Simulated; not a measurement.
# Mg2In4S8, PBE: a self-consistent calculation at fixed positions

Program: an electronic-structure code (development build), plane waves with its own PAW datasets. The cell matches entry 9012321 of the Crystallography Open Database, at 1.033 times its volume per atom.

## Input

Lengths are in Å, energies in eV and positions fractional. Keys for the starting density, mixing and convergence are left out.

```yaml
crystal:
  lattice:
    - [0.0, 5.401036, 5.401036]
    - [5.401036, 0.0, 5.401036]
    - [5.401036, 5.401036, 0.0]
  atoms:
    - { symbol: Mg, position: [0.0, 0.0, 0.0] }
    - { symbol: Mg, position: [0.25, 0.25, 0.25] }
    - { symbol: In, position: [0.625, 0.625, 0.625] }
    - { symbol: In, position: [0.125, 0.625, 0.625] }
    - { symbol: In, position: [0.625, 0.625, 0.125] }
    - { symbol: In, position: [0.625, 0.125, 0.625] }
    - { symbol: S, position: [0.384, 0.384, 0.384] }
    - { symbol: S, position: [0.402, 0.866, 0.866] }
    - { symbol: S, position: [0.384, 0.384, 0.848] }
    - { symbol: S, position: [0.866, 0.402, 0.866] }
    - { symbol: S, position: [0.848, 0.384, 0.384] }
    - { symbol: S, position: [0.866, 0.866, 0.866] }
    - { symbol: S, position: [0.384, 0.848, 0.384] }
    - { symbol: S, position: [0.866, 0.866, 0.402] }
kpoints:
  mp_grid: { grid: [3, 3, 3], shift: [0.0, 0.0, 0.0] }
magnetization:
  spin_polarized: false
scf:
  occupations: { method: fermi_dirac }
  lower_state_search: "off"
hamiltonian:
  pseudopotentials: { kind: paw }
  xc: pbe
basis:
  ecutwfc: 420
```

## Result

- Free energy: -33466.8197 eV per cell, -2390.4871 eV per atom (its zero depends on the PAW datasets)
- Energy extrapolated to zero smearing: -33466.8197 eV per cell
- Valence electrons: 120
- k-points at the start of the run: 4
- Spin: not polarised

Electrons near each atom are the smooth valence density's integral over a sphere (radii in Å: Mg 1.40, In 1.40, S 1.32). The spheres may overlap, only waves up to 11 Å⁻¹ are summed, and the values aren't ionic charges.

| Atom | Electrons |
|---|---|
| Mg 1 | 8.95 |
| Mg 2 | 8.95 |
| In 3 | 11.44 |
| In 4 | 11.44 |
| In 5 | 11.44 |
| In 6 | 11.44 |
| S 7 | 5.39 |
| S 8 | 5.39 |
| S 9 | 5.39 |
| S 10 | 5.39 |
| S 11 | 5.39 |
| S 12 | 5.39 |
| S 13 | 5.39 |
| S 14 | 5.39 |

Long-wave Fourier components of the smooth valence density, as its integral over the cell times exp(-iG·r), in electrons:

| h k l | d, Å | Re | Im |
|---|---|---|---|
| 0 0 1 | 6.237 | -9.23 | 9.23 |
| 0 1 0 | 6.237 | -9.23 | 9.23 |
| 1 0 0 | 6.237 | -9.23 | 9.23 |
| 1 1 1 | 6.237 | -9.23 | -9.23 |
| 0 1 -1 | 3.819 | 15.8 | 0.00 |
| 1 0 -1 | 3.819 | 15.8 | 0.00 |
| 1 1 2 | 3.819 | 15.8 | 0.00 |
| 1 2 1 | 3.819 | 15.8 | 0.00 |
| 1 -1 0 | 3.819 | 15.8 | 0.00 |
| 2 1 1 | 3.819 | 15.8 | 0.00 |
| 0 1 2 | 3.257 | 18.2 | 18.2 |
| 0 2 1 | 3.257 | 18.2 | 18.2 |
| 1 0 2 | 3.257 | 18.2 | 18.2 |
| 1 1 -1 | 3.257 | 18.2 | -18.2 |

This state isn't known to be the ground state.
